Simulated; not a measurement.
# Ta2Te5PFe2, r2SCAN: a self-consistent calculation at fixed positions

Program: an electronic-structure code (development build), plane waves with its own PAW datasets. The cell is a crystal's, with a point defect. It was generated, and needn't be a real material.

## Input

Lengths are in Å, energies in eV and positions fractional. Keys for the starting density, mixing and convergence are left out.

```yaml
crystal:
  lattice:
    - [7.149412, 0.00402, 0.00277]
    - [0.001967, 3.50212, 0.001585]
    - [-3.15364, 0.002341, 9.087718]
  atoms:
    - { symbol: Ta, position: [0.327206, 0.289615, 0.311035] }
    - { symbol: Ta, position: [0.648754, 0.826135, 0.69791] }
    - { symbol: Te, position: [0.920667, 0.432727, 0.195305] }
    - { symbol: Te, position: [0.070918, 0.853628, 0.823117] }
    - { symbol: P, position: [0.511655, 0.853524, 0.154304] }
    - { symbol: Te, position: [0.520172, 0.347918, 0.861935] }
    - { symbol: Te, position: [0.737733, 0.357503, 0.512877] }
    - { symbol: Te, position: [0.266093, 0.822177, 0.501207] }
    - { symbol: Fe, position: [0.142446, 0.792548, 0.082056] }
    - { symbol: Fe, position: [0.928308, 0.379154, 0.90544] }
kpoints:
  mp_grid: { grid: [3, 5, 2], shift: [0.0, 0.5, 0.0] }
magnetization:
  spin_polarized: false
scf:
  occupations: { method: fermi_dirac }
  lower_state_search: "off"
hamiltonian:
  pseudopotentials: { kind: paw }
  xc: r2scan
basis:
  ecutwfc: 500
```

## Result

- Free energy: -64591.1857 eV per cell, -6459.1186 eV per atom (its zero depends on the PAW datasets)
- Energy extrapolated to zero smearing: -64591.0433 eV per cell
- Valence electrons: 143
- k-points at the start of the run: 16
- Spin: not polarised

Electrons near each atom are the smooth valence density's integral over a sphere (radii in Å: Ta 1.40, Te 1.40, P 1.39, Fe 1.40). The spheres may overlap, only waves up to 11 Å⁻¹ are summed, and the values aren't ionic charges.

| Atom | Electrons |
|---|---|
| Ta 1 | 11.12 |
| Ta 2 | 11.28 |
| Te 3 | 14.10 |
| Te 4 | 14.53 |
| P 5 | 4.18 |
| Te 6 | 14.19 |
| Te 7 | 14.26 |
| Te 8 | 14.37 |
| Fe 9 | 15.92 |
| Fe 10 | 16.22 |

Long-wave Fourier components of the smooth valence density, as its integral over the cell times exp(-iG·r), in electrons:

| h k l | d, Å | Re | Im |
|---|---|---|---|
| 0 0 1 | 9.089 | 11.8 | 9.57 |
| 1 0 0 | 6.755 | 15.4 | -3.24 |
| 1 0 -1 | 6.544 | 41.2 | 3.15 |
| 1 0 1 | 4.731 | 7.00 | -8.52 |
| 0 0 2 | 4.545 | 2.35 | 10.7 |
| 1 0 -2 | 4.518 | -1.58 | -2.65 |
| 2 0 -1 | 3.571 | 21.4 | -18.8 |
| 0 1 0 | 3.502 | -14.0 | 1.38 |
| 2 0 0 | 3.378 | 2.44 | -5.20 |
| 1 0 2 | 3.303 | 3.94 | -6.63 |
| 2 0 -2 | 3.272 | -10.6 | -20.7 |
| 0 1 1 | 3.269 | -11.5 | 6.78 |
| 0 1 -1 | 3.267 | -1.41 | -6.08 |
| 1 0 -3 | 3.180 | 1.96 | -5.12 |

This state isn't known to be the ground state.
